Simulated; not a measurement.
# TaRe, r2SCAN: a self-consistent calculation at fixed positions

Program: an electronic-structure code (development build), plane waves with its own PAW datasets. The cell is a known structure type with other elements put in, at an estimated volume. It was generated, and needn't be a real material.

## Input

Lengths are in Å, energies in eV and positions fractional. Keys for the starting density, mixing and convergence are left out.

```yaml
crystal:
  lattice:
    - [1.60203367, 2.77480441, 0.0]
    - [-1.60203367, 2.77480441, 0.0]
    - [0.0, 0.0, 3.13189523]
  atoms:
    - { symbol: Ta, position: [0.0, 0.0, 0.0] }
    - { symbol: Re, position: [0.66667, 0.66666, 0.5] }
kpoints:
  mp_grid: { grid: [6, 6, 6], shift: [0.0, 0.0, 0.5] }
magnetization:
  spin_polarized: false
scf:
  occupations: { method: cold, width: 0.1241 }
  lower_state_search: "off"
hamiltonian:
  pseudopotentials: { kind: paw }
  xc: r2scan
basis:
  ecutwfc: 500
```

## Result

- Free energy: -20821.6690 eV per cell, -10410.8345 eV per atom (its zero depends on the PAW datasets)
- Energy extrapolated to zero smearing: -20821.6673 eV per cell
- Valence electrons: 28
- k-points at the start of the run: 21
- Spin: not polarised

Electrons near each atom are the smooth valence density's integral over a sphere (radii in Å: Ta 1.40, Re 1.40). The spheres may overlap, only waves up to 11 Å⁻¹ are summed, and the values aren't ionic charges.

| Atom | Electrons |
|---|---|
| Ta 1 | 12.46 |
| Re 2 | 14.76 |

Long-wave Fourier components of the smooth valence density, as its integral over the cell times exp(-iG·r), in electrons:

| h k l | d, Å | Re | Im |
|---|---|---|---|
| 0 0 1 | 3.132 | -1.76 | 0.00 |
| 0 1 0 | 2.775 | 2.28 | 6.66 |
| 1 0 0 | 2.775 | 2.28 | 6.66 |
| 1 1 0 | 2.775 | 2.28 | -6.66 |
| 0 1 1 | 2.077 | 6.19 | -4.23 |
| 0 1 -1 | 2.077 | 6.19 | -4.23 |
| 1 0 1 | 2.077 | 6.19 | -4.23 |
| 1 0 -1 | 2.077 | 6.19 | -4.23 |
| 1 1 1 | 2.077 | 6.19 | 4.23 |
| 1 1 -1 | 2.077 | 6.19 | 4.23 |
| 1 2 0 | 1.602 | 4.69 | 0.00 |
| 1 -1 0 | 1.602 | 4.69 | 0.00 |
| 2 1 0 | 1.602 | 4.69 | 0.00 |
| 0 0 2 | 1.566 | 4.20 | 0.00 |

This state isn't known to be the ground state.
